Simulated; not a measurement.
# O2HgRb2, PBE: a self-consistent calculation at fixed positions

Program: an electronic-structure code (development build), plane waves with its own PAW datasets. The cell is a known structure type with other elements put in, then strained and with its atoms displaced. It was generated, and needn't be a real material.

## Input

Lengths are in Å, energies in eV and positions fractional. Keys for the starting density, mixing and convergence are left out.

```yaml
crystal:
  lattice:
    - [0.005286, 4.172308, -0.004646]
    - [4.164194, 0.005286, 0.002463]
    - [2.080633, 2.096545, -6.969267]
  atoms:
    - { symbol: O, position: [0.122176, 0.174846, 0.714631] }
    - { symbol: O, position: [0.849598, 0.864553, 0.264384] }
    - { symbol: Hg, position: [0.029275, 0.989228, 0.008407] }
    - { symbol: Rb, position: [0.30247, 0.359331, 0.309149] }
    - { symbol: Rb, position: [0.634005, 0.620771, 0.70768] }
kpoints:
  mp_grid: { grid: [5, 5, 3], shift: [0.0, 0.0, 0.5] }
magnetization:
  spin_polarized: false
scf:
  occupations: { method: fermi_dirac }
  lower_state_search: "off"
hamiltonian:
  pseudopotentials: { kind: paw }
  xc: pbe
basis:
  ecutwfc: 420
```

## Result

- Free energy: -21482.4773 eV per cell, -4296.4955 eV per atom (its zero depends on the PAW datasets)
- Energy extrapolated to zero smearing: -21482.4773 eV per cell
- Valence electrons: 50
- k-points at the start of the run: 38
- Spin: not polarised

Electrons near each atom are the smooth valence density's integral over a sphere (radii in Å: O 0.95, Hg 1.40, Rb 1.40). The spheres may overlap, only waves up to 11 Å⁻¹ are summed, and the values aren't ionic charges.

| Atom | Electrons |
|---|---|
| O 1 | 5.54 |
| O 2 | 5.71 |
| Hg 3 | 19.12 |
| Rb 4 | 7.49 |
| Rb 5 | 7.49 |

Long-wave Fourier components of the smooth valence density, as the integral over the cell of the density times exp(-iG·r), in electrons:

| h k l | d, Å | Re | Im |
|---|---|---|---|
| 0 0 1 | 6.968 | 11.4 | -0.74 |
| 1 0 1 | 3.999 | 14.0 | -3.57 |
| 1 0 0 | 3.995 | 16.1 | -3.32 |
| 0 1 0 | 3.991 | 13.3 | -0.20 |
| 0 1 1 | 3.989 | 17.3 | -0.24 |
| 0 0 2 | 3.484 | -3.72 | -1.86 |
| 1 0 2 | 3.107 | 12.5 | -4.66 |
| 0 1 -1 | 3.103 | 12.3 | 4.02 |
| 1 0 -1 | 3.101 | 13.0 | 0.23 |
| 0 1 2 | 3.099 | 14.0 | -0.90 |
| 1 1 1 | 2.951 | 28.9 | -0.12 |
| 1 -1 0 | 2.944 | 28.3 | -0.12 |
| 1 1 2 | 2.718 | 8.19 | -2.94 |
| 1 1 0 | 2.717 | 7.07 | -1.77 |

This state isn't known to be the ground state.
